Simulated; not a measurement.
# Hg2Co6, PBE: a self-consistent calculation at fixed positions

Program: an electronic-structure code (development build), plane waves with its own PAW datasets. The cell is a known structure type with other elements put in, then strained and with its atoms displaced. It was generated, and needn't be a real material.

## Input

Lengths are in Å, energies in eV and positions fractional. Keys for the starting density, mixing and convergence are left out.

```yaml
crystal:
  lattice:
    - [2.802683, 4.841004, -0.015002]
    - [-2.793748, 4.835846, 0.030961]
    - [-0.036646, 0.007346, 4.430912]
  atoms:
    - { symbol: Hg, position: [0.352666, 0.281719, 0.303918] }
    - { symbol: Hg, position: [0.709046, 0.646251, 0.684514] }
    - { symbol: Co, position: [0.849904, 0.85431, 0.199655] }
    - { symbol: Co, position: [0.141531, 0.662887, 0.803353] }
    - { symbol: Co, position: [0.290544, 0.83271, 0.286806] }
    - { symbol: Co, position: [0.132178, 0.154002, 0.737331] }
    - { symbol: Co, position: [0.795731, 0.354642, 0.236471] }
    - { symbol: Co, position: [0.639828, 0.1887, 0.758228] }
kpoints:
  mp_grid: { grid: [4, 4, 4], shift: [0.5, 0.0, 0.0] }
magnetization:
  spin_polarized: false
scf:
  occupations: { method: fermi_dirac }
  lower_state_search: "off"
hamiltonian:
  pseudopotentials: { kind: paw }
  xc: pbe
basis:
  ecutwfc: 420
```

## Result

- Free energy: -58377.3998 eV per cell, -7297.1750 eV per atom (its zero depends on the PAW datasets)
- Energy extrapolated to zero smearing: -58376.9810 eV per cell
- Valence electrons: 142
- k-points at the start of the run: 32
- Spin: not polarised

Electrons near each atom are the smooth valence density's integral over a sphere (radii in Å: Hg 1.40, Co 1.39). The spheres may overlap, only waves up to 11 Å⁻¹ are summed, and the values aren't ionic charges.

| Atom | Electrons |
|---|---|
| Hg 1 | 18.78 |
| Hg 2 | 18.81 |
| Co 3 | 16.55 |
| Co 4 | 16.49 |
| Co 5 | 16.41 |
| Co 6 | 16.42 |
| Co 7 | 16.45 |
| Co 8 | 16.51 |

Long-wave Fourier components of the smooth valence density, as its integral over the cell times exp(-iG·r), in electrons:

| h k l | d, Å | Re | Im |
|---|---|---|---|
| 1 0 0 | 4.848 | 5.20 | 3.60 |
| 0 1 0 | 4.840 | 0.54 | -3.47 |
| 1 1 0 | 4.838 | 2.99 | 3.77 |
| 0 0 1 | 4.430 | -4.75 | -0.12 |
| 0 1 1 | 3.294 | 2.70 | -1.20 |
| 1 0 -1 | 3.291 | 11.6 | -1.30 |
| 1 1 1 | 3.273 | 6.61 | 6.72 |
| 1 1 -1 | 3.262 | 4.55 | 16.7 |
| 1 0 1 | 3.250 | 6.65 | 8.50 |
| 0 1 -1 | 3.243 | 0.91 | 8.74 |
| 1 -1 0 | 2.798 | -1.00 | -20.5 |
| 2 1 0 | 2.797 | 1.12 | -6.10 |
| 1 2 0 | 2.792 | -0.96 | 5.61 |
| 2 0 0 | 2.424 | -39.2 | -6.08 |

This state isn't known to be the ground state.
